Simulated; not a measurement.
# F6YCs2Na, r2SCAN: a self-consistent calculation at fixed positions

Program: an electronic-structure code (development build), plane waves with its own PAW datasets. The cell is a known structure type with other elements put in, at an estimated volume, with no exact symmetry. It was generated, and needn't be a real material.

## Input

Lengths are in Å, energies in eV and positions fractional. Keys for the starting density, mixing and convergence are left out.

```yaml
crystal:
  lattice:
    - [-0.01695057, 4.50717374, 4.72304094]
    - [4.41953021, 0.02245707, 4.68363229]
    - [4.44112819, 4.48936408, 0.00085909]
  atoms:
    - { symbol: F, position: [0.769872, 0.267414, 0.247864] }
    - { symbol: F, position: [0.255464, 0.783619, 0.199713] }
    - { symbol: F, position: [0.245583, 0.735673, 0.755539] }
    - { symbol: F, position: [0.744345, 0.254684, 0.752047] }
    - { symbol: F, position: [0.277448, 0.267473, 0.7323] }
    - { symbol: F, position: [0.752145, 0.728494, 0.294169] }
    - { symbol: "Y", position: [0.005244, 0.004254, 0.998932] }
    - { symbol: Cs, position: [0.217876, 0.241651, 0.272316] }
    - { symbol: Cs, position: [0.760471, 0.745731, 0.761511] }
    - { symbol: Na, position: [0.521418, 0.464403, 0.494526] }
kpoints:
  mp_grid: { grid: [4, 4, 4], shift: [0.5, 0.5, 0.0] }
magnetization:
  spin_polarized: false
scf:
  occupations: { method: methfessel_paxton, width: 0.263 }
  lower_state_search: "off"
hamiltonian:
  pseudopotentials: { kind: paw }
  xc: r2scan
basis:
  ecutwfc: 500
```

## Result

- Free energy: -21596.0096 eV per cell, -2159.6010 eV per atom (its zero depends on the PAW datasets)
- Energy extrapolated to zero smearing: -21596.0096 eV per cell
- Valence electrons: 80
- k-points at the start of the run: 32
- Spin: not polarised

Electrons near each atom are the smooth valence density's integral over a sphere (radii in Å: F 0.96, Y 1.40, Cs 1.40, Na 1.40). The spheres may overlap, only waves up to 11 Å⁻¹ are summed, and the values aren't ionic charges.

| Atom | Electrons |
|---|---|
| F 1 | 6.75 |
| F 2 | 6.76 |
| F 3 | 6.72 |
| F 4 | 6.73 |
| F 5 | 6.71 |
| F 6 | 6.70 |
| Y 7 | 8.84 |
| Cs 8 | 6.70 |
| Cs 9 | 6.70 |
| Na 10 | 8.69 |

Long-wave Fourier components of the smooth valence density, as the integral over the cell of the density times exp(-iG·r), in electrons:

| h k l | d, Å | Re | Im |
|---|---|---|---|
| 1 0 0 | 5.268 | 1.23 | 0.96 |
| 1 1 1 | 5.243 | -2.84 | -1.15 |
| 0 0 1 | 5.242 | -0.44 | 0.43 |
| 0 1 0 | 5.209 | -1.37 | -2.11 |
| 1 1 0 | 4.703 | 17.1 | -2.19 |
| 1 0 1 | 4.487 | 17.2 | -5.52 |
| 0 1 1 | 4.439 | 16.9 | 2.23 |
| 2 1 1 | 3.261 | 7.75 | 1.13 |
| 1 0 -1 | 3.242 | 7.69 | -1.36 |
| 0 1 -1 | 3.232 | 8.96 | 4.08 |
| 1 2 1 | 3.214 | 7.78 | 3.76 |
| 1 1 2 | 3.157 | 7.37 | -3.78 |
| 1 -1 0 | 3.154 | 7.05 | -4.41 |
| 2 1 0 | 2.821 | 0.91 | -0.97 |

This state isn't known to be the ground state.
